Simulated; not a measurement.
# Si4Hf4Pt4, PBE: a self-consistent calculation at fixed positions

Program: an electronic-structure code (development build), plane waves with its own PAW datasets. The cell is a slab in vacuum. It was generated, and needn't be a real material.

## Input

Lengths are in Å, energies in eV and positions fractional. Keys for the starting density, mixing and convergence are left out.

```yaml
crystal:
  lattice:
    - [6.596426, 0.0, 0.0]
    - [0.02446, -7.545471, 0.0]
    - [0.0, 0.0, 13.738243]
  atoms:
    - { symbol: Si, position: [0.791672, 0.622175, 0.080433] }
    - { symbol: Si, position: [0.745306, 0.12562, 0.213578] }
    - { symbol: Si, position: [0.263623, 0.875646, 0.07551] }
    - { symbol: Si, position: [0.238747, 0.381072, 0.210473] }
    - { symbol: Hf, position: [0.023857, 0.162, 0.072067] }
    - { symbol: Hf, position: [0.463861, 0.669417, 0.218678] }
    - { symbol: Hf, position: [0.50813, 0.321494, 0.068263] }
    - { symbol: Hf, position: [0.954184, 0.798204, 0.208126] }
    - { symbol: Pt, position: [0.126729, 0.554636, 0.076223] }
    - { symbol: Pt, position: [0.350254, 0.055002, 0.205588] }
    - { symbol: Pt, position: [0.627376, 0.934891, 0.076442] }
    - { symbol: Pt, position: [0.855505, 0.445091, 0.210187] }
kpoints:
  mp_grid: { grid: [3, 3, 1], shift: [0.5, 0.0, 0.0] }
magnetization:
  spin_polarized: false
scf:
  occupations: { method: fermi_dirac }
  lower_state_search: "off"
hamiltonian:
  pseudopotentials: { kind: paw }
  xc: pbe
basis:
  ecutwfc: 420
```

## Result

- Free energy: -115518.4627 eV per cell, -9626.5386 eV per atom (its zero depends on the PAW datasets)
- Energy extrapolated to zero smearing: -115518.2635 eV per cell
- Valence electrons: 192
- k-points at the start of the run: 5
- Spin: not polarised

Electrons near each atom are the smooth valence density's integral over a sphere (radii in Å: Si 1.40, Hf 1.40, Pt 1.40). The spheres may overlap, only waves up to 11 Å⁻¹ are summed, and the values aren't ionic charges.

| Atom | Electrons |
|---|---|
| Si 1 | 3.99 |
| Si 2 | 3.40 |
| Si 3 | 3.69 |
| Si 4 | 3.60 |
| Hf 5 | 23.83 |
| Hf 6 | 23.81 |
| Hf 7 | 23.77 |
| Hf 8 | 24.00 |
| Pt 9 | 17.23 |
| Pt 10 | 17.09 |
| Pt 11 | 17.06 |
| Pt 12 | 17.18 |

Long-wave Fourier components of the smooth valence density, as its integral over the cell times exp(-iG·r), in electrons:

| h k l | d, Å | Re | Im |
|---|---|---|---|
| 0 0 1 | 13.738 | 106 | -132 |
| 0 1 0 | 7.545 | -2.82 | 2.87 |
| 0 0 2 | 6.869 | -23.8 | -109 |
| 0 1 1 | 6.614 | 18.2 | -12.9 |
| 0 1 -1 | 6.614 | -15.4 | -20.3 |
| 1 0 0 | 6.596 | 0.61 | -1.29 |
| 1 0 1 | 5.947 | 1.39 | -2.53 |
| 1 0 -1 | 5.947 | 1.17 | -1.33 |
| 0 1 2 | 5.080 | -1.10 | -41.4 |
| 0 1 -2 | 5.080 | 11.9 | -38.8 |
| 1 1 0 | 4.974 | -3.59 | 1.77 |
| 1 -1 0 | 4.958 | 4.60 | -2.60 |
| 1 0 2 | 4.758 | -1.04 | -5.40 |
| 1 0 -2 | 4.758 | 1.42 | 0.60 |

This state isn't known to be the ground state.
